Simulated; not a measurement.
# Ca2Ir2N6, PBE: a self-consistent calculation at fixed positions

Program: an electronic-structure code (development build), plane waves with its own PAW datasets. The cell is a known structure type with other elements put in, at an estimated volume. It was generated, and needn't be a real material.

## Input

Lengths are in Å, energies in eV and positions fractional. Keys for the starting density, mixing and convergence are left out.

```yaml
crystal:
  lattice:
    - [3.120165, 0.0, 0.0]
    - [1.560082, -4.915306, 0.0]
    - [0.0, 0.0, -7.261281]
  atoms:
    - { symbol: Ca, position: [0.25019, 0.49962, 0.75] }
    - { symbol: Ca, position: [0.74981, 0.50038, 0.25] }
    - { symbol: Ir, position: [0.0, 0.0, 0.0] }
    - { symbol: Ir, position: [0.0, 0.0, 0.5] }
    - { symbol: "N", position: [0.92539, 0.14922, 0.75] }
    - { symbol: "N", position: [0.07461, 0.85078, 0.25] }
    - { symbol: "N", position: [0.62679, 0.74642, 0.94954] }
    - { symbol: "N", position: [0.37321, 0.25358, 0.44954] }
    - { symbol: "N", position: [0.37321, 0.25358, 0.05046] }
    - { symbol: "N", position: [0.62679, 0.74642, 0.55046] }
kpoints:
  mp_grid: { grid: [6, 4, 3], shift: [0.5, 0.5, 0.0] }
magnetization:
  spin_polarized: false
scf:
  occupations: { method: fermi_dirac }
  lower_state_search: "off"
hamiltonian:
  pseudopotentials: { kind: paw }
  xc: pbe
basis:
  ecutwfc: 420
```

## Result

- Free energy: -29805.1131 eV per cell, -2980.5113 eV per atom (its zero depends on the PAW datasets)
- Energy extrapolated to zero smearing: -29805.0019 eV per cell
- Valence electrons: 84
- k-points at the start of the run: 24
- Spin: not polarised

Electrons near each atom are the smooth valence density's integral over a sphere (radii in Å: Ca 1.40, Ir 1.40, N 1.02). The spheres may overlap, only waves up to 11 Å⁻¹ are summed, and the values aren't ionic charges.

| Atom | Electrons |
|---|---|
| Ca 1 | 8.82 |
| Ca 2 | 8.82 |
| Ir 3 | 16.69 |
| Ir 4 | 16.69 |
| N 5 | 4.95 |
| N 6 | 4.95 |
| N 7 | 4.84 |
| N 8 | 4.84 |
| N 9 | 4.84 |
| N 10 | 4.84 |

Long-wave Fourier components of the smooth valence density, as its integral over the cell times exp(-iG·r), in electrons:

| h k l | d, Å | Re | Im |
|---|---|---|---|
| 0 1 0 | 4.915 | 16.2 | 0.00 |
| 0 1 1 | 4.070 | 1.47 | 0.00 |
| 0 1 -1 | 4.070 | -1.47 | 0.00 |
| 0 0 2 | 3.631 | 14.4 | 0.00 |
| 1 0 0 | 2.974 | 15.9 | 0.00 |
| 1 1 0 | 2.974 | 15.9 | 0.00 |
| 0 1 2 | 2.920 | 25.8 | 0.00 |
| 0 1 -2 | 2.920 | 25.8 | 0.00 |
| 1 0 1 | 2.752 | 4.78 | 0.00 |
| 1 0 -1 | 2.752 | -4.78 | 0.00 |
| 1 1 1 | 2.752 | -4.78 | 0.00 |
| 1 1 -1 | 2.752 | 4.78 | 0.00 |
| 0 2 0 | 2.458 | 12.2 | 0.00 |
| 0 2 1 | 2.328 | 4.99 | 0.00 |

This state isn't known to be the ground state.
